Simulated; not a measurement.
# Os4Hf4, PBE: a self-consistent calculation at fixed positions

Program: an electronic-structure code (development build), plane waves with its own PAW datasets. The cell is disordered. It was generated, and needn't be a real material.

## Input

Lengths are in Å, energies in eV and positions fractional. Keys for the starting density, mixing and convergence are left out.

```yaml
crystal:
  lattice:
    - [4.77344, -0.274772, 0.073887]
    - [-0.011715, 5.020461, 0.260802]
    - [0.441332, -0.629981, 6.349573]
  atoms:
    - { symbol: Os, position: [0.603617, 0.747113, 0.961407] }
    - { symbol: Os, position: [0.189125, 0.181513, 0.423551] }
    - { symbol: Os, position: [0.054854, 0.842793, 0.697924] }
    - { symbol: Os, position: [0.062369, 0.932729, 0.089705] }
    - { symbol: Hf, position: [0.717953, 0.373059, 0.627362] }
    - { symbol: Hf, position: [0.657325, 0.856289, 0.41965] }
    - { symbol: Hf, position: [0.148056, 0.414663, 0.914276] }
    - { symbol: Hf, position: [0.613087, 0.255165, 0.120753] }
kpoints:
  mp_grid: { grid: [4, 4, 3], shift: [0.5, 0.0, 0.0] }
magnetization:
  spin_polarized: false
scf:
  occupations: { method: fermi_dirac }
  lower_state_search: "off"
hamiltonian:
  pseudopotentials: { kind: paw }
  xc: pbe
basis:
  ecutwfc: 420
```

## Result

- Free energy: -108421.1515 eV per cell, -13552.6439 eV per atom (its zero depends on the PAW datasets)
- Energy extrapolated to zero smearing: -108421.0279 eV per cell
- Valence electrons: 168
- k-points at the start of the run: 24
- Spin: not polarised

Electrons near each atom are the smooth valence density's integral over a sphere (radii in Å: Os 1.40, Hf 1.40). The spheres may overlap, only waves up to 11 Å⁻¹ are summed, and the values aren't ionic charges.

| Atom | Electrons |
|---|---|
| Os 1 | 15.05 |
| Os 2 | 14.98 |
| Os 3 | 15.00 |
| Os 4 | 15.19 |
| Hf 5 | 24.20 |
| Hf 6 | 24.15 |
| Hf 7 | 24.30 |
| Hf 8 | 24.32 |

Long-wave Fourier components of the smooth valence density, as its integral over the cell times exp(-iG·r), in electrons:

| h k l | d, Å | Re | Im |
|---|---|---|---|
| 0 0 1 | 6.364 | 8.80 | 4.02 |
| 0 1 0 | 5.014 | 2.55 | -14.6 |
| 1 0 0 | 4.755 | -1.54 | 23.0 |
| 0 1 -1 | 4.021 | -9.59 | 20.6 |
| 1 0 1 | 3.980 | 10.7 | 0.44 |
| 0 1 1 | 3.861 | -18.6 | -32.6 |
| 1 0 -1 | 3.659 | -1.43 | -37.8 |
| 1 -1 0 | 3.549 | 8.13 | -3.71 |
| 1 1 0 | 3.359 | -2.26 | 3.34 |
| 1 -1 1 | 3.233 | -2.30 | -2.09 |
| 0 0 2 | 3.182 | 29.2 | -7.08 |
| 1 1 1 | 3.013 | 12.1 | 23.6 |
| 1 -1 -1 | 2.982 | -8.34 | 12.4 |
| 1 1 -1 | 2.931 | -1.28 | 11.2 |

This state isn't known to be the ground state.
